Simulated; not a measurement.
# Mn2Sn2Ir2, PBE: a self-consistent calculation at fixed positions

Program: an electronic-structure code (development build), plane waves with its own PAW datasets. The cell matches entry 1522487 of the Crystallography Open Database, at 1.030 times its volume per atom.

## Input

Lengths are in Å, energies in eV and positions fractional. Keys for the starting density, mixing and convergence are left out.

```yaml
crystal:
  lattice:
    - [0.0, 3.12147972, 3.12147972]
    - [6.24295945, 0.0, 6.24295945]
    - [3.12147972, 3.12147972, 0.0]
  symmetry: { detect: false, time_reversal: true }
  atoms:
    - { symbol: Mn, position: [0.0, 0.0, 0.0], spin: 4.5 }
    - { symbol: Mn, position: [0.0, 0.5, 0.0], spin: 4.5 }
    - { symbol: Sn, position: [0.25, 0.125, 0.25] }
    - { symbol: Sn, position: [0.25, 0.625, 0.25] }
    - { symbol: Ir, position: [0.5, 0.25, 0.5], spin: 1.0 }
    - { symbol: Ir, position: [0.5, 0.75, 0.5], spin: 1.0 }
kpoints:
  mp_grid: { grid: [5, 3, 5], shift: [0.5, 0.0, 0.5] }
magnetization:
  spin_polarized: true
scf:
  occupations: { method: fermi_dirac }
  lower_state_search: standard
hamiltonian:
  pseudopotentials: { kind: paw }
  xc: pbe
basis:
  ecutwfc: 420
```

## Result

- Free energy: -43714.8692 eV per cell, -7285.8115 eV per atom (its zero depends on the PAW datasets)
- Energy extrapolated to zero smearing: -43714.8106 eV per cell
- Valence electrons: 92
- k-points at the start of the run: 38
- Spin: collinear
- Total spin moment of the cell: about 0.0 μB

Electrons near each atom are the smooth valence density's integral over a sphere (radii in Å: Mn 1.40, Sn 1.40, Ir 1.40). The spheres may overlap, only waves up to 11 Å⁻¹ are summed, and the values aren't ionic charges. The spin moments are the program's own, from other spheres that don't overlap.

| Atom | Electrons | Spin moment, μB |
|---|---|---|
| Mn 1 | 14.08 | -3.73 |
| Mn 2 | 14.08 | 3.73 |
| Sn 3 | 12.56 | 0.01 |
| Sn 4 | 12.56 | -0.01 |
| Ir 5 | 15.84 | -0.04 |
| Ir 6 | 15.84 | 0.04 |

Long-wave Fourier components of the smooth valence density, as its integral over the cell times exp(-iG·r), in electrons:

| h k l | d, Å | Re | Im |
|---|---|---|---|
| 0 2 0 | 3.604 | -0.51 | -18.6 |
| 1 2 1 | 3.604 | -0.51 | 18.7 |
| 0 0 1 | 3.604 | -0.51 | -18.7 |
| 1 0 0 | 3.604 | -0.51 | -18.7 |
| 0 2 1 | 3.122 | 24.9 | 0.00 |
| 1 2 0 | 3.122 | 24.9 | 0.00 |
| 1 0 1 | 3.122 | 24.9 | 0.00 |
| 1 4 1 | 2.207 | 41.8 | 0.00 |
| 0 2 -1 | 2.207 | 41.7 | 0.00 |
| 1 -2 0 | 2.207 | 41.7 | 0.00 |
| 1 2 2 | 2.207 | 41.8 | 0.00 |
| 2 2 1 | 2.207 | 41.8 | 0.00 |
| 1 0 -1 | 2.207 | 41.8 | 0.00 |
| 0 4 1 | 1.882 | 4.08 | 9.44 |

This state isn't known to be the ground state.
